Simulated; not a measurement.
# GaMn3N, a composed functional: a self-consistent calculation at fixed positions

Program: an electronic-structure code (development build), plane waves with its own PAW datasets. The cell is strained, with displaced atoms. It was generated, and needn't be a real material.

## Input

Lengths are in Å, energies in eV and positions fractional. Keys for the starting density, mixing and convergence are left out.

```yaml
crystal:
  lattice:
    - [3.977619, -0.023441, 0.011263]
    - [-0.023441, 4.049941, -0.002261]
    - [0.011263, -0.002261, 3.988255]
  atoms:
    - { symbol: Ga, position: [0.006794, 0.023308, 0.987673], spin: 0.0 }
    - { symbol: Mn, position: [0.026859, 0.472835, 0.50923], spin: 4.5 }
    - { symbol: Mn, position: [0.492902, 0.02404, 0.539697], spin: 4.5 }
    - { symbol: Mn, position: [0.501697, 0.465445, 0.0248], spin: 4.5 }
    - { symbol: "N", position: [0.467279, 0.499302, 0.499822], spin: 0.0 }
kpoints:
  mp_grid: { grid: [5, 5, 5], shift: [0, 0, 0] }
magnetization:
  spin_polarized: true
scf:
  occupations: { method: cold, width: 0.0283 }
hamiltonian:
  pseudopotentials: { kind: paw }
  xc:
    exchange: pbe
    correlation: pbe
    exx: { coeff: 0.448, omega: 0.298 }
basis:
  ecutwfc: 420
```

## Result

- Free energy: -15862.0704 eV per cell, -3172.4141 eV per atom (its zero depends on the PAW datasets)
- Energy extrapolated to zero smearing: -15862.0704 eV per cell
- Valence electrons: 63
- k-points at the start of the run: 63
- Spin: collinear
- Total spin moment of the cell: about 3.9 μB

Electrons near each atom are the smooth valence density's integral over a sphere (radii in Å: Ga 1.40, Mn 1.40, N 1.02). The spheres may overlap, only waves up to 11 Å⁻¹ are summed, and the values aren't ionic charges. The spin moments are the program's own, from other spheres that don't overlap.

| Atom | Electrons | Spin moment, μB |
|---|---|---|
| Ga 1 | 12.21 | -0.10 |
| Mn 2 | 14.93 | 3.36 |
| Mn 3 | 14.63 | -3.68 |
| Mn 4 | 14.68 | 3.63 |
| N 5 | 5.29 | -0.06 |

Long-wave Fourier components of the smooth valence density, as the integral over the cell of the density times exp(-iG·r), in electrons:

| h k l | d, Å | Re | Im |
|---|---|---|---|
| 0 1 0 | 4.050 | -5.30 | -8.02 |
| 0 0 1 | 3.988 | -5.33 | 2.59 |
| 1 0 0 | 3.977 | -5.61 | -3.71 |
| 1 -1 0 | 2.854 | 2.54 | 0.72 |
| 0 1 -1 | 2.843 | 2.39 | -4.34 |
| 0 1 1 | 2.840 | 2.88 | 3.85 |
| 1 0 1 | 2.824 | 2.21 | 2.89 |
| 1 1 0 | 2.821 | 1.73 | 2.15 |
| 1 0 -1 | 2.808 | 1.70 | 2.17 |
| 1 -1 1 | 2.326 | 29.6 | -6.21 |
| 1 -1 -1 | 2.316 | 29.7 | 0.35 |
| 1 1 1 | 2.307 | 30.2 | -4.48 |
| 1 1 -1 | 2.300 | 29.8 | 2.18 |
| 0 2 0 | 2.025 | 30.3 | 1.48 |

This state isn't known to be the ground state.
